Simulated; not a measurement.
# Pa, a composed functional: a self-consistent calculation at fixed positions

Program: an electronic-structure code (development build), plane waves with its own PAW datasets. The system is an isolated atom, molecule or cluster in a periodic box.

## Input

Lengths are in Å, energies in eV and positions fractional. Keys for the starting density, mixing and convergence are left out.

```yaml
crystal:
  lattice:
    - [11.437176, 0.0, 0.0]
    - [0.0, 8.494174, 0.0]
    - [0.0, 0.0, 8.5542]
  atoms:
    - { symbol: Pa, position: [0.29089, 0.999009, 0.910433] }
kpoints:
  mp_grid: { grid: [1, 1, 1], shift: [0.0, 0.0, 0.0] }
magnetization:
  spin_polarized: false
scf:
  occupations: { method: fermi_dirac }
  lower_state_search: "off"
hamiltonian:
  pseudopotentials: { kind: paw }
  xc: { exchange: { slater: 0.3, pbe: 0.7 }, correlation: lyp }
basis:
  ecutwfc: 420
```

## Result

- Free energy: -13478.4851 eV per cell, -13478.4851 eV per atom (its zero depends on the PAW datasets)
- Energy extrapolated to zero smearing: -13478.0394 eV per cell
- Valence electrons: 13
- k-points at the start of the run: 1
- Spin: not polarised

Electrons near each atom are the smooth valence density's integral over a sphere (radii in Å: Pa 1.40). The spheres may overlap, only waves up to 11 Å⁻¹ are summed, and the values aren't ionic charges.

| Atom | Electrons |
|---|---|
| Pa 1 | 9.62 |

Long-wave Fourier components of the smooth valence density, as its integral over the cell times exp(-iG·r), in electrons:

| h k l | d, Å | Re | Im |
|---|---|---|---|
| 1 0 0 | 11.437 | -3.01 | -11.5 |
| 0 0 1 | 8.554 | 9.34 | 5.89 |
| 0 1 0 | 8.494 | 11.0 | 0.07 |
| 1 0 1 | 6.850 | 3.07 | -9.72 |
| 1 0 -1 | 6.850 | -7.45 | -6.96 |
| 1 1 0 | 6.819 | -2.52 | -9.85 |
| 1 -1 0 | 6.819 | -2.65 | -9.82 |
| 0 1 1 | 6.027 | 8.04 | 5.15 |
| 0 1 -1 | 6.027 | 8.11 | -5.04 |
| 2 0 0 | 5.719 | -8.14 | 4.59 |
| 1 1 1 | 5.332 | 2.73 | -8.46 |
| 1 1 -1 | 5.332 | -6.46 | -6.10 |
| 1 -1 1 | 5.332 | 2.62 | -8.49 |
| 1 -1 -1 | 5.332 | -6.53 | -6.02 |

This state isn't known to be the ground state.
